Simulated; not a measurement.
# Ca2Ni2S6, BLYP: a self-consistent calculation at fixed positions

Program: an electronic-structure code (development build), plane waves with its own PAW datasets. The cell is a known structure type with other elements put in, at an estimated volume. It was generated, and needn't be a real material.

## Input

Lengths are in Å, energies in eV and positions fractional. Keys for the starting density, mixing and convergence are left out.

```yaml
crystal:
  lattice:
    - [3.590869, 0.0, 0.0]
    - [1.795434, -5.656813, 0.0]
    - [0.0, 0.0, -8.357359]
  atoms:
    - { symbol: Ca, position: [0.25028, 0.49944, 0.013] }
    - { symbol: Ca, position: [0.74972, 0.50056, 0.513] }
    - { symbol: Ni, position: [0.0002, 0.9996, 0.761] }
    - { symbol: Ni, position: [0.9998, 0.0004, 0.261] }
    - { symbol: S, position: [0.92547, 0.14906, 0.00793] }
    - { symbol: S, position: [0.07453, 0.85094, 0.50793] }
    - { symbol: S, position: [0.62873, 0.74254, 0.80835] }
    - { symbol: S, position: [0.37127, 0.25746, 0.30835] }
    - { symbol: S, position: [0.62505, 0.7499, 0.20729] }
    - { symbol: S, position: [0.37495, 0.2501, 0.70729] }
kpoints:
  mp_grid: { grid: [5, 3, 2], shift: [0.0, 0.0, 0.0] }
magnetization:
  spin_polarized: false
scf:
  occupations: { method: fermi_dirac }
  lower_state_search: "off"
hamiltonian:
  pseudopotentials: { kind: paw }
  xc: blyp
basis:
  ecutwfc: 420
```

## Result

- Free energy: -20788.8485 eV per cell, -2078.8849 eV per atom (its zero depends on the PAW datasets)
- Energy extrapolated to zero smearing: -20788.7364 eV per cell
- Valence electrons: 92
- k-points at the start of the run: 16
- Spin: not polarised

Electrons near each atom are the smooth valence density's integral over a sphere (radii in Å: Ca 1.40, Ni 1.38, S 1.32). The spheres may overlap, only waves up to 11 Å⁻¹ are summed, and the values aren't ionic charges.

| Atom | Electrons |
|---|---|
| Ca 1 | 8.62 |
| Ca 2 | 8.62 |
| Ni 3 | 17.97 |
| Ni 4 | 17.97 |
| S 5 | 5.44 |
| S 6 | 5.44 |
| S 7 | 5.34 |
| S 8 | 5.34 |
| S 9 | 5.35 |
| S 10 | 5.35 |

Long-wave Fourier components of the smooth valence density, as its integral over the cell times exp(-iG·r), in electrons:

| h k l | d, Å | Re | Im |
|---|---|---|---|
| 0 1 0 | 5.657 | 21.7 | 0.00 |
| 0 1 1 | 4.685 | -0.17 | -1.75 |
| 0 1 -1 | 4.685 | 0.17 | -1.75 |
| 0 0 2 | 4.179 | -20.9 | 2.35 |
| 1 0 0 | 3.423 | 25.2 | 0.00 |
| 1 1 0 | 3.423 | 25.2 | 0.00 |
| 0 1 2 | 3.361 | -36.3 | 5.35 |
| 0 1 -2 | 3.361 | -36.3 | -5.35 |
| 1 0 1 | 3.167 | -0.76 | -6.54 |
| 1 0 -1 | 3.167 | 0.76 | -6.54 |
| 1 1 1 | 3.167 | 0.76 | 6.54 |
| 1 1 -1 | 3.167 | -0.76 | 6.54 |
| 0 2 0 | 2.828 | 25.9 | 0.00 |
| 0 2 1 | 2.679 | 0.05 | -4.05 |

This state isn't known to be the ground state.
